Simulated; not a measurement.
# CaSb2O6P, BLYP: a self-consistent calculation at fixed positions

Program: an electronic-structure code (development build), plane waves with its own PAW datasets. The cell is a crystal's, with a point defect. It was generated, and needn't be a real material.

## Input

Lengths are in Å, energies in eV and positions fractional. Keys for the starting density, mixing and convergence are left out.

```yaml
crystal:
  lattice:
    - [5.479627, -0.027528, 0.092977]
    - [-2.763654, 4.773682, -0.027158]
    - [0.089102, 0.021391, 5.270316]
  atoms:
    - { symbol: Ca, position: [0.032486, 0.025595, 0.037827] }
    - { symbol: Sb, position: [0.325284, 0.622546, 0.526311] }
    - { symbol: Sb, position: [0.69669, 0.390568, 0.513156] }
    - { symbol: O, position: [0.324242, 0.960253, 0.260042] }
    - { symbol: O, position: [0.005071, 0.366406, 0.303204] }
    - { symbol: O, position: [0.607236, 0.62645, 0.299837] }
    - { symbol: O, position: [0.032721, 0.652031, 0.738797] }
    - { symbol: O, position: [0.604543, 0.947894, 0.724348] }
    - { symbol: O, position: [0.335947, 0.395679, 0.715015] }
    - { symbol: P, position: [0.097993, 0.556756, 0.02175] }
kpoints:
  mp_grid: { grid: [4, 4, 4], shift: [0.0, 0.0, 0.5] }
magnetization:
  spin_polarized: false
scf:
  occupations: { method: fermi_dirac, width: 0.0416 }
  lower_state_search: "off"
hamiltonian:
  pseudopotentials: { kind: paw }
  xc: blyp
basis:
  ecutwfc: 420
```

## Result

- Free energy: -18992.1045 eV per cell, -1899.2104 eV per atom (its zero depends on the PAW datasets)
- Energy extrapolated to zero smearing: -18992.0893 eV per cell
- Valence electrons: 81
- k-points at the start of the run: 32
- Spin: not polarised

Electrons near each atom are the smooth valence density's integral over a sphere (radii in Å: Ca 1.40, Sb 1.40, O 0.95, P 1.39). The spheres may overlap, only waves up to 11 Å⁻¹ are summed, and the values aren't ionic charges.

| Atom | Electrons |
|---|---|
| Ca 1 | 8.55 |
| Sb 2 | 14.85 |
| Sb 3 | 13.38 |
| O 4 | 5.55 |
| O 5 | 5.92 |
| O 6 | 5.81 |
| O 7 | 5.92 |
| O 8 | 5.63 |
| O 9 | 6.03 |
| P 10 | 5.73 |

Long-wave Fourier components of the smooth valence density, as its integral over the cell times exp(-iG·r), in electrons:

| h k l | d, Å | Re | Im |
|---|---|---|---|
| 0 0 1 | 5.268 | -19.1 | 1.07 |
| 1 -1 0 | 4.769 | -6.45 | 4.23 |
| 0 1 0 | 4.760 | -16.9 | 4.64 |
| 1 0 0 | 4.726 | -2.46 | -6.72 |
| 1 -1 1 | 3.581 | 6.63 | -3.86 |
| 1 0 1 | 3.578 | 16.9 | -6.55 |
| 0 1 1 | 3.546 | 18.5 | -3.84 |
| 0 1 -1 | 3.517 | 22.6 | 2.91 |
| 1 -1 -1 | 3.491 | 12.6 | 0.53 |
| 1 0 -1 | 3.461 | 15.1 | -0.26 |
| 1 -2 0 | 2.758 | 8.25 | 0.40 |
| 2 -1 0 | 2.739 | 8.00 | -3.05 |
| 1 1 0 | 2.733 | 9.15 | -4.18 |
| 0 0 2 | 2.634 | -1.20 | -4.80 |

This state isn't known to be the ground state.
